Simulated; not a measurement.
# Cd4As8, r2SCAN: a self-consistent calculation at fixed positions

Program: an electronic-structure code (development build), plane waves with its own PAW datasets. The cell is a known structure type with other elements put in, then strained and with its atoms displaced. It was generated, and needn't be a real material.

## Input

Lengths are in Å, energies in eV and positions fractional. Keys for the starting density, mixing and convergence are left out.

```yaml
crystal:
  lattice:
    - [8.223642, 0.050986, 0.008571]
    - [0.042915, 6.949712, -0.019612]
    - [0.004368, -0.011873, 4.179616]
  atoms:
    - { symbol: Cd, position: [0.095442, 0.253945, 0.2674] }
    - { symbol: Cd, position: [0.913974, 0.75924, 0.740827] }
    - { symbol: Cd, position: [0.590815, 0.261635, 0.748668] }
    - { symbol: Cd, position: [0.354098, 0.723717, 0.188075] }
    - { symbol: As, position: [0.112318, 0.868126, 0.241344] }
    - { symbol: As, position: [0.88533, 0.154282, 0.753233] }
    - { symbol: As, position: [0.595665, 0.622936, 0.736919] }
    - { symbol: As, position: [0.424616, 0.343923, 0.315763] }
    - { symbol: As, position: [0.830826, 0.493367, 0.265067] }
    - { symbol: As, position: [0.173256, 0.545625, 0.748518] }
    - { symbol: As, position: [0.293754, 0.067667, 0.729312] }
    - { symbol: As, position: [0.690303, 0.947827, 0.275705] }
kpoints:
  mp_grid: { grid: [3, 3, 4], shift: [0.0, 0.0, 0.5] }
magnetization:
  spin_polarized: false
scf:
  occupations: { method: fermi_dirac, width: 0.0137 }
  lower_state_search: "off"
hamiltonian:
  pseudopotentials: { kind: paw }
  xc: r2scan
basis:
  ecutwfc: 500
```

## Result

- Free energy: -71982.3542 eV per cell, -5998.5295 eV per atom (its zero depends on the PAW datasets)
- Energy extrapolated to zero smearing: -71982.3513 eV per cell
- Valence electrons: 200
- k-points at the start of the run: 18
- Spin: not polarised

Electrons near each atom are the smooth valence density's integral over a sphere (radii in Å: Cd 1.40, As 1.40). The spheres may overlap, only waves up to 11 Å⁻¹ are summed, and the values aren't ionic charges.

| Atom | Electrons |
|---|---|
| Cd 1 | 18.82 |
| Cd 2 | 18.88 |
| Cd 3 | 19.07 |
| Cd 4 | 19.01 |
| As 5 | 14.26 |
| As 6 | 14.00 |
| As 7 | 13.95 |
| As 8 | 14.12 |
| As 9 | 13.83 |
| As 10 | 13.94 |
| As 11 | 13.84 |
| As 12 | 13.72 |

Long-wave Fourier components of the smooth valence density, as the integral over the cell of the density times exp(-iG·r), in electrons:

| h k l | d, Å | Re | Im |
|---|---|---|---|
| 1 0 0 | 8.223 | 5.93 | -4.61 |
| 0 1 0 | 6.949 | -5.53 | -1.19 |
| 1 1 0 | 5.340 | 11.9 | 6.70 |
| 1 -1 0 | 5.276 | 7.61 | -8.08 |
| 0 0 1 | 4.180 | -6.31 | 2.36 |
| 2 0 0 | 4.112 | -1.39 | -2.82 |
| 1 0 1 | 3.729 | -20.2 | -7.05 |
| 1 0 -1 | 3.723 | 21.0 | -0.92 |
| 0 1 -1 | 3.591 | -3.56 | 10.9 |
| 0 1 1 | 3.573 | 5.32 | 8.78 |
| 2 1 0 | 3.558 | -23.3 | -12.7 |
| 2 -1 0 | 3.520 | 6.54 | 9.49 |
| 0 2 0 | 3.475 | -30.4 | -6.87 |
| 1 1 -1 | 3.296 | 30.0 | -6.88 |

This state isn't known to be the ground state.
